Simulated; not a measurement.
# K2Yb2F2, r2SCAN: a self-consistent calculation at fixed positions

Program: an electronic-structure code (development build), plane waves with its own PAW datasets. The cell is a known structure type with other elements put in, then strained and with its atoms displaced. It was generated, and needn't be a real material.

## Input

Lengths are in Å, energies in eV and positions fractional. Keys for the starting density, mixing and convergence are left out.

```yaml
crystal:
  lattice:
    - [4.108213, 0.002021, -0.003611]
    - [0.002021, 4.098749, 0.004915]
    - [-0.006283, 0.008551, 7.130958]
  atoms:
    - { symbol: K, position: [0.27211, 0.26455, 0.647433] }
    - { symbol: K, position: [0.747653, 0.757066, 0.346945] }
    - { symbol: Yb, position: [0.257348, 0.239509, 0.226721] }
    - { symbol: Yb, position: [0.765283, 0.763377, 0.778148] }
    - { symbol: F, position: [0.751733, 0.269177, 0.994902] }
    - { symbol: F, position: [0.261538, 0.731486, 0.996694] }
kpoints:
  mp_grid: { grid: [5, 5, 3], shift: [0.5, 0.0, 0.0] }
magnetization:
  spin_polarized: false
scf:
  occupations: { method: fermi_dirac }
  lower_state_search: standard
hamiltonian:
  pseudopotentials: { kind: paw }
  xc: r2scan
basis:
  ecutwfc: 500
```

## Result

- Free energy: -32315.3709 eV per cell, -5385.8951 eV per atom (its zero depends on the PAW datasets)
- Energy extrapolated to zero smearing: -32315.3153 eV per cell
- Valence electrons: 80
- k-points at the start of the run: 38
- Spin: not polarised

Electrons near each atom are the smooth valence density's integral over a sphere (radii in Å: K 1.40, Yb 1.40, F 0.96). The spheres may overlap, only waves up to 11 Å⁻¹ are summed, and the values aren't ionic charges.

| Atom | Electrons |
|---|---|
| K 1 | 8.07 |
| K 2 | 8.08 |
| Yb 3 | 22.11 |
| Yb 4 | 22.10 |
| F 5 | 6.70 |
| F 6 | 6.70 |

Long-wave Fourier components of the smooth valence density, as its integral over the cell times exp(-iG·r), in electrons:

| h k l | d, Å | Re | Im |
|---|---|---|---|
| 0 0 1 | 7.131 | 11.0 | 0.07 |
| 1 0 0 | 4.108 | -0.37 | 0.01 |
| 0 1 0 | 4.099 | 1.09 | 0.01 |
| 0 0 2 | 3.566 | -25.8 | 1.56 |
| 1 0 -1 | 3.562 | 26.6 | -1.28 |
| 0 1 1 | 3.557 | -27.0 | 0.35 |
| 1 0 1 | 3.557 | -26.0 | 2.63 |
| 0 1 -1 | 3.550 | 25.3 | 1.04 |
| 1 1 0 | 2.903 | -30.5 | 3.32 |
| 1 -1 0 | 2.900 | 30.9 | -1.52 |
| 1 0 -2 | 2.695 | 17.6 | -1.20 |
| 0 1 2 | 2.693 | -21.6 | 0.68 |
| 1 0 2 | 2.690 | -19.2 | 1.29 |
| 1 -1 -1 | 2.689 | -9.13 | 0.41 |

This state isn't known to be the ground state.
